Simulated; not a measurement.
# Si4Cu4La2, PBEsol +U: a self-consistent calculation at fixed positions

Program: an electronic-structure code (development build), plane waves with its own PAW datasets. The cell is a known structure type with other elements put in, at an estimated volume. It was generated, and needn't be a real material.

## Input

Lengths are in Å, energies in eV and positions fractional. Keys for the starting density, mixing and convergence are left out.

```yaml
crystal:
  lattice:
    - [4.208929, 0.0, 0.0]
    - [0.0, 4.208929, 0.0]
    - [0.0, 0.0, 9.908519]
  atoms:
    - { symbol: Si, position: [0.0, 0.5, 0.8785] }
    - { symbol: Si, position: [0.5, 0.0, 0.1215] }
    - { symbol: Cu, position: [0.0, 0.5, 0.6303] }
    - { symbol: Cu, position: [0.5, 0.0, 0.3697] }
    - { symbol: La, position: [0.0, 0.5, 0.239] }
    - { symbol: La, position: [0.5, 0.0, 0.761] }
    - { symbol: Si, position: [0.0, 0.0, 0.5] }
    - { symbol: Si, position: [0.5, 0.5, 0.5] }
    - { symbol: Cu, position: [0.0, 0.0, 0.0] }
    - { symbol: Cu, position: [0.5, 0.5, 0.0] }
kpoints:
  mp_grid: { grid: [4, 4, 2], shift: [0.5, 0.5, 0.0] }
magnetization:
  spin_polarized: false
scf:
  occupations: { method: methfessel_paxton, width: 0.0232 }
  lower_state_search: "off"
hamiltonian:
  pseudopotentials: { kind: paw }
  xc: pbesol
  hubbard:
    projectors: all-electron-ortho-atomic
    sites: [{ species: Cu, l: d, u_eff: 4.52 }]
basis:
  ecutwfc: 420
```

## Result

- Free energy: -41166.5388 eV per cell, -4116.6539 eV per atom (its zero depends on the PAW datasets)
- Energy extrapolated to zero smearing: -41166.5383 eV per cell
- Valence electrons: 114
- k-points at the start of the run: 6
- Spin: not polarised

Electrons near each atom are the smooth valence density's integral over a sphere (radii in Å: Si 1.40, Cu 1.40, La 1.40). The spheres may overlap, only waves up to 11 Å⁻¹ are summed, and the values aren't ionic charges.

| Atom | Electrons |
|---|---|
| Si 1 | 3.47 |
| Si 2 | 3.47 |
| Cu 3 | 18.91 |
| Cu 4 | 18.91 |
| La 5 | 8.20 |
| La 6 | 8.20 |
| Si 7 | 3.31 |
| Si 8 | 3.31 |
| Cu 9 | 18.90 |
| Cu 10 | 18.90 |

Eigenvalues of the Hubbard occupation matrices (for one spin):

- Cu 3 3d: 0.97 0.97 0.97 0.98 0.98
- Cu 4 3d: 0.97 0.97 0.97 0.98 0.98
- Cu 9 3d: 0.97 0.97 0.97 0.98 0.99
- Cu 10 3d: 0.97 0.97 0.97 0.98 0.99

Long-wave Fourier components of the smooth valence density, as the integral over the cell of the density times exp(-iG·r), in electrons:

| h k l | d, Å | Re | Im |
|---|---|---|---|
| 0 0 1 | 9.909 | 11.1 | 0.00 |
| 0 0 2 | 4.954 | 22.6 | 0.00 |
| 0 1 1 | 3.874 | 0.00 | -14.7 |
| 0 1 -1 | 3.874 | 0.00 | 14.7 |
| 1 0 1 | 3.874 | 0.00 | 14.7 |
| 1 0 -1 | 3.874 | 0.00 | -14.7 |
| 0 0 3 | 3.303 | 47.6 | 0.00 |
| 0 1 2 | 3.208 | 0.00 | 28.7 |
| 0 1 -2 | 3.208 | 0.00 | -28.7 |
| 1 0 2 | 3.208 | 0.00 | -28.7 |
| 1 0 -2 | 3.208 | 0.00 | 28.7 |
| 1 1 0 | 2.976 | -7.72 | 0.00 |
| 1 -1 0 | 2.976 | -7.72 | 0.00 |
| 1 1 1 | 2.850 | 44.3 | 0.00 |

This state isn't known to be the ground state.
